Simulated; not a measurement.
# FeO3Y, PBE with spin-orbit coupling: a self-consistent calculation at fixed positions

Program: an electronic-structure code (development build), plane waves with its own PAW datasets. The cell is a known structure type with other elements put in, then strained and with its atoms displaced. It was generated, and needn't be a real material.

## Input

Lengths are in Å, energies in eV and positions fractional. Keys for the starting density, mixing and convergence are left out.

```yaml
crystal:
  lattice:
    - [3.834213, 0.035383, -0.028337]
    - [0.035383, 3.943175, -0.007622]
    - [-0.028337, -0.007622, 3.815682]
  atoms:
    - { symbol: Fe, position: [0.518724, 0.508673, 0.500275], spin: 4, spin_axis: [0.99993, 0.00923, -0.00739] }
    - { symbol: O, position: [0.505651, 0.474273, 0.012398] }
    - { symbol: O, position: [0.004863, 0.487577, 0.503394] }
    - { symbol: O, position: [0.524818, 0.99579, 0.508068] }
    - { symbol: "Y", position: [0.988637, 0.004727, 0.007502] }
kpoints:
  mp_grid: { grid: [5, 5, 5], shift: [0.0, 0.0, 0.0] }
magnetization:
  noncollinear: true
  spin_orbit: true
scf:
  occupations: { method: fermi_dirac, width: 0.0215 }
hamiltonian:
  pseudopotentials: { kind: paw_fr }
  xc: pbe
basis:
  ecutwfc: 420
```

## Result

- Free energy: -10035.6368 eV per cell, -2007.1274 eV per atom (its zero depends on the PAW datasets)
- Energy extrapolated to zero smearing: -10035.6351 eV per cell
- Valence electrons: 45
- k-points at the start of the run: 125
- Spin: spinor wavefunctions
- Total spin moment of the cell: about (3.0, 0.2, 0.6) μB

Electrons near each atom are the smooth valence density's integral over a sphere (radii in Å: Fe 1.40, O 0.95, Y 1.40). The spheres may overlap, only waves up to 11 Å⁻¹ are summed, and the values aren't ionic charges. The spin moments are the program's own, under a smooth weight round each atom that overlaps its neighbours', so an atom can show some of a neighbour's spin and they needn't add up to the total.

| Atom | Electrons | Spin moment (x, y, z), μB |
|---|---|---|
| Fe 1 | 16.78 | 2.60, 0.20, 0.48 |
| O 2 | 5.69 | 0.35, 0.03, 0.07 |
| O 3 | 5.69 | 0.35, 0.03, 0.07 |
| O 4 | 5.67 | 0.30, 0.02, 0.06 |
| Y 5 | 8.57 | 0.00, 0.00, 0.00 |

Long-wave Fourier components of the smooth valence density, as the integral over the cell of the density times exp(-iG·r), in electrons:

| h k l | d, Å | Re | Im |
|---|---|---|---|
| 0 1 0 | 3.943 | -11.2 | -0.61 |
| 1 0 0 | 3.833 | -11.1 | 2.79 |
| 0 0 1 | 3.815 | -11.2 | -0.32 |
| 1 1 0 | 2.774 | 11.1 | -0.77 |
| 0 1 -1 | 2.747 | 11.2 | -1.42 |
| 0 1 1 | 2.737 | 11.1 | -0.99 |
| 1 0 -1 | 2.724 | 11.0 | -1.27 |
| 1 -1 0 | 2.724 | 11.0 | 0.22 |
| 1 0 1 | 2.684 | 10.8 | -1.31 |
| 1 1 -1 | 2.258 | 4.80 | 2.60 |
| 1 1 1 | 2.229 | 4.71 | 1.22 |
| 1 -1 -1 | 2.225 | 4.52 | -0.09 |
| 1 -1 1 | 2.209 | 4.29 | -1.40 |
| 0 2 0 | 1.971 | 19.6 | 0.48 |

This state isn't known to be the ground state.
